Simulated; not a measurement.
# Au2F6K2, a composed functional: a self-consistent calculation at fixed positions

Program: an electronic-structure code (development build), plane waves with its own PAW datasets. The cell is a known structure type with other elements put in, at an estimated volume, with no exact symmetry. It was generated, and needn't be a real material.

## Input

Lengths are in Å, energies in eV and positions fractional. Keys for the starting density, mixing and convergence are left out.

```yaml
crystal:
  lattice:
    - [-3.01031508, 3.05852212, 4.00868375]
    - [3.03305806, -2.9693795, 3.95884625]
    - [2.98365202, 2.94271645, -3.94177509]
  atoms:
    - { symbol: Au, position: [0.49821, 0.995906, 0.495837] }
    - { symbol: Au, position: [0.007893, 0.498348, 0.512409] }
    - { symbol: F, position: [0.743696, 0.240397, 0.491742] }
    - { symbol: F, position: [0.253982, 0.748762, 0.503534] }
    - { symbol: K, position: [0.256702, 0.261241, 0.007317] }
    - { symbol: K, position: [0.748977, 0.73555, 0.990146] }
    - { symbol: F, position: [0.741104, 0.227113, 0.970036] }
    - { symbol: F, position: [0.220828, 0.261034, 0.489693] }
    - { symbol: F, position: [0.264694, 0.760083, 0.033406] }
    - { symbol: F, position: [0.770743, 0.727801, 0.50199] }
kpoints:
  mp_grid: { grid: [4, 4, 4], shift: [0.0, 0.0, 0.0] }
magnetization:
  spin_polarized: false
scf:
  occupations: { method: fermi_dirac }
  lower_state_search: "off"
hamiltonian:
  pseudopotentials: { kind: paw }
  xc:
    exchange: { pbe: { weight: 1.0, kappa: 1.044, mu: 0.1985 } }
    correlation: pbe
basis:
  ecutwfc: 420
```

## Result

- Free energy: -34150.5999 eV per cell, -3415.0600 eV per atom (its zero depends on the PAW datasets)
- Energy extrapolated to zero smearing: -34150.5769 eV per cell
- Valence electrons: 98
- k-points at the start of the run: 36
- Spin: not polarised

Electrons near each atom are the smooth valence density's integral over a sphere (radii in Å: Au 1.40, F 0.96, K 1.40). The spheres may overlap, only waves up to 11 Å⁻¹ are summed, and the values aren't ionic charges.

| Atom | Electrons |
|---|---|
| Au 1 | 18.34 |
| Au 2 | 18.37 |
| F 3 | 6.80 |
| F 4 | 6.79 |
| K 5 | 7.82 |
| K 6 | 7.82 |
| F 7 | 6.73 |
| F 8 | 6.77 |
| F 9 | 6.76 |
| F 10 | 6.74 |

Long-wave Fourier components of the smooth valence density, as its integral over the cell times exp(-iG·r), in electrons:

| h k l | d, Å | Re | Im |
|---|---|---|---|
| 1 0 0 | 4.845 | 0.29 | -0.84 |
| 0 1 0 | 4.814 | -0.78 | 0.24 |
| 1 0 -1 | 4.788 | 0.44 | -0.67 |
| 0 1 -1 | 4.742 | 0.32 | 1.28 |
| 1 -1 0 | 4.268 | -29.2 | 1.68 |
| 0 0 1 | 4.229 | -29.0 | 0.21 |
| 1 1 -1 | 3.983 | 28.3 | 1.42 |
| 1 -1 -1 | 3.008 | 22.9 | -0.18 |
| 1 -1 1 | 3.000 | 22.9 | -1.23 |
| 2 0 -1 | 2.929 | -22.4 | 1.26 |
| 1 1 0 | 2.929 | -22.1 | 0.12 |
| 0 2 -1 | 2.895 | -21.9 | -1.47 |
| 1 1 -2 | 2.871 | -21.7 | -0.42 |
| 2 -1 0 | 2.566 | 5.01 | 1.10 |

This state isn't known to be the ground state.
